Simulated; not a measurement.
# RhLiO2, revPBE +U with spin-orbit coupling: a self-consistent calculation at fixed positions

Program: an electronic-structure code (development build), plane waves with its own PAW datasets. The cell is strained, with displaced atoms. It was generated, and needn't be a real material.

## Input

Lengths are in Å, energies in eV and positions fractional. Keys for the starting density, mixing and convergence are left out.

```yaml
crystal:
  lattice:
    - [2.978168, -0.012265, -0.028395]
    - [-1.499706, 2.643941, 0.016273]
    - [-1.537442, 0.889184, 4.739082]
  atoms:
    - { symbol: Rh, position: [0.943701, 0.030888, 0.960401], spin: 1, spin_axis: [-0.30378, 0.17569, 0.9364] }
    - { symbol: Li, position: [0.487379, 0.488996, 0.46733] }
    - { symbol: O, position: [0.13161, 0.694848, 0.742703] }
    - { symbol: O, position: [0.719602, 0.302549, 0.213318] }
kpoints:
  mp_grid: { grid: [7, 7, 4], shift: [0.5, 0.5, 0.5] }
magnetization:
  noncollinear: true
  spin_orbit: true
scf:
  occupations: { method: fermi_dirac }
hamiltonian:
  pseudopotentials: { kind: paw_fr }
  xc: revpbe
  hubbard:
    projectors: all-electron-ortho-atomic
    sites: [{ species: Rh, l: d, u_eff: 3.5 }]
basis:
  ecutwfc: 420
```

## Result

- Free energy: -7750.2261 eV per cell, -1937.5565 eV per atom (its zero depends on the PAW datasets)
- Energy extrapolated to zero smearing: -7750.2261 eV per cell
- Valence electrons: 32
- k-points at the start of the run: 196
- Spin: spinor wavefunctions, with every site's spin moment under 0.01 μB

Electrons near each atom are the smooth valence density's integral over a sphere (radii in Å: Rh 1.40, Li 1.40, O 0.95). The spheres may overlap, only waves up to 11 Å⁻¹ are summed, and the values aren't ionic charges.

| Atom | Electrons |
|---|---|
| Rh 1 | 16.77 |
| Li 2 | 3.45 |
| O 3 | 5.77 |
| O 4 | 5.68 |

Eigenvalues of the Hubbard occupation matrices (spin and orbital together):

- Rh 1 4d: 0.41 0.41 0.41 0.41 0.99 0.99 0.99 0.99 1.00 1.00

Long-wave Fourier components of the smooth valence density, as the integral over the cell of the density times exp(-iG·r), in electrons:

| h k l | d, Å | Re | Im |
|---|---|---|---|
| 0 0 1 | 4.723 | 12.0 | 3.02 |
| 0 1 0 | 2.592 | 4.78 | -1.92 |
| 1 -1 -1 | 2.567 | 6.92 | 3.00 |
| 1 0 0 | 2.535 | 8.77 | 4.02 |
| 0 1 1 | 2.473 | 3.11 | -0.15 |
| 1 0 -1 | 2.440 | 3.61 | -1.62 |
| 1 -1 0 | 2.429 | 2.32 | 1.18 |
| 0 0 2 | 2.362 | 1.94 | 2.71 |
| 1 -1 -2 | 2.115 | 15.0 | 0.92 |
| 0 1 -1 | 2.114 | 13.9 | -4.08 |
| 1 0 1 | 2.072 | 12.3 | 7.93 |
| 0 1 2 | 1.932 | 5.73 | 1.50 |
| 1 0 -2 | 1.925 | 2.42 | -0.89 |
| 1 -1 1 | 1.900 | 2.26 | 3.68 |

This state isn't known to be the ground state.
